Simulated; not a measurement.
# Na2C4Mn2N4, a composed functional +U: a self-consistent calculation at fixed positions

Program: an electronic-structure code (development build), plane waves with its own PAW datasets. The cell is a known structure type with other elements put in, at an estimated volume. It was generated, and needn't be a real material.

## Input

Lengths are in Å, energies in eV and positions fractional. Keys for the starting density, mixing and convergence are left out.

```yaml
crystal:
  lattice:
    - [0.0, 3.635925, 0.0]
    - [3.220391, -1.817963, 0.0]
    - [0.608101, 0.0, -16.988787]
  atoms:
    - { symbol: Na, position: [0.9611, 0.0, 0.25] }
    - { symbol: Na, position: [0.0389, 0.0, 0.75] }
    - { symbol: C, position: [0.8008, 0.3862, 0.8911] }
    - { symbol: C, position: [0.4146, 0.6138, 0.6089] }
    - { symbol: C, position: [0.1992, 0.6138, 0.1089] }
    - { symbol: C, position: [0.5854, 0.3862, 0.3911] }
    - { symbol: Mn, position: [0.5, 0.5, 0.5] }
    - { symbol: Mn, position: [0.0, 0.5, 0.0] }
    - { symbol: "N", position: [0.693, 0.3216, 0.8282] }
    - { symbol: "N", position: [0.3714, 0.6784, 0.6718] }
    - { symbol: "N", position: [0.307, 0.6784, 0.1718] }
    - { symbol: "N", position: [0.6286, 0.3216, 0.3282] }
kpoints:
  mp_grid: { grid: [6, 6, 1], shift: [0.0, 0.5, 0.5] }
magnetization:
  spin_polarized: false
scf:
  occupations: { method: fermi_dirac }
  lower_state_search: "off"
hamiltonian:
  pseudopotentials: { kind: paw }
  xc: { exchange: r2scan, correlation: pbe }
  hubbard:
    projectors: all-electron-ortho-atomic
    sites: [{ species: Mn, l: d, u_eff: 4.83 }]
basis:
  ecutwfc: 500
```

## Result

- Free energy: -13320.3626 eV per cell, -1110.0302 eV per atom (its zero depends on the PAW datasets)
- Energy extrapolated to zero smearing: -13320.3626 eV per cell
- Valence electrons: 84
- k-points at the start of the run: 12
- Spin: not polarised

Electrons near each atom are the smooth valence density's integral over a sphere (radii in Å: Na 1.40, C 1.06, Mn 1.40, N 1.02). The spheres may overlap, only waves up to 11 Å⁻¹ are summed, and the values aren't ionic charges.

| Atom | Electrons |
|---|---|
| Na 1 | 8.28 |
| Na 2 | 8.28 |
| C 3 | 4.80 |
| C 4 | 4.80 |
| C 5 | 4.80 |
| C 6 | 4.80 |
| Mn 7 | 14.42 |
| Mn 8 | 14.42 |
| N 9 | 5.45 |
| N 10 | 5.45 |
| N 11 | 5.45 |
| N 12 | 5.45 |

Eigenvalues of the Hubbard occupation matrices (for one spin):

- Mn 7 3d: 0.00 0.09 0.90 0.94 0.99
- Mn 8 3d: 0.00 0.09 0.90 0.94 0.99

Long-wave Fourier components of the smooth valence density, as its integral over the cell times exp(-iG·r), in electrons:

| h k l | d, Å | Re | Im |
|---|---|---|---|
| 0 0 2 | 8.494 | 3.54 | 0.00 |
| 0 0 4 | 4.247 | 21.9 | 0.00 |
| 0 1 0 | 3.218 | -21.9 | 0.00 |
| 1 0 0 | 3.166 | 3.01 | 0.00 |
| 1 -1 0 | 3.166 | 3.01 | 0.00 |
| 1 -1 -1 | 3.122 | -27.6 | 0.00 |
| 1 0 1 | 3.122 | 27.6 | 0.00 |
| 1 0 -1 | 3.102 | 26.3 | 0.00 |
| 1 -1 1 | 3.102 | -26.3 | 0.00 |
| 0 1 2 | 3.046 | -16.4 | 0.00 |
| 1 0 2 | 2.984 | -25.5 | 0.00 |
| 1 -1 -2 | 2.984 | -25.5 | 0.00 |
| 0 1 -2 | 2.974 | -48.5 | 0.00 |
| 1 0 -2 | 2.950 | 6.44 | 0.00 |

This state isn't known to be the ground state.
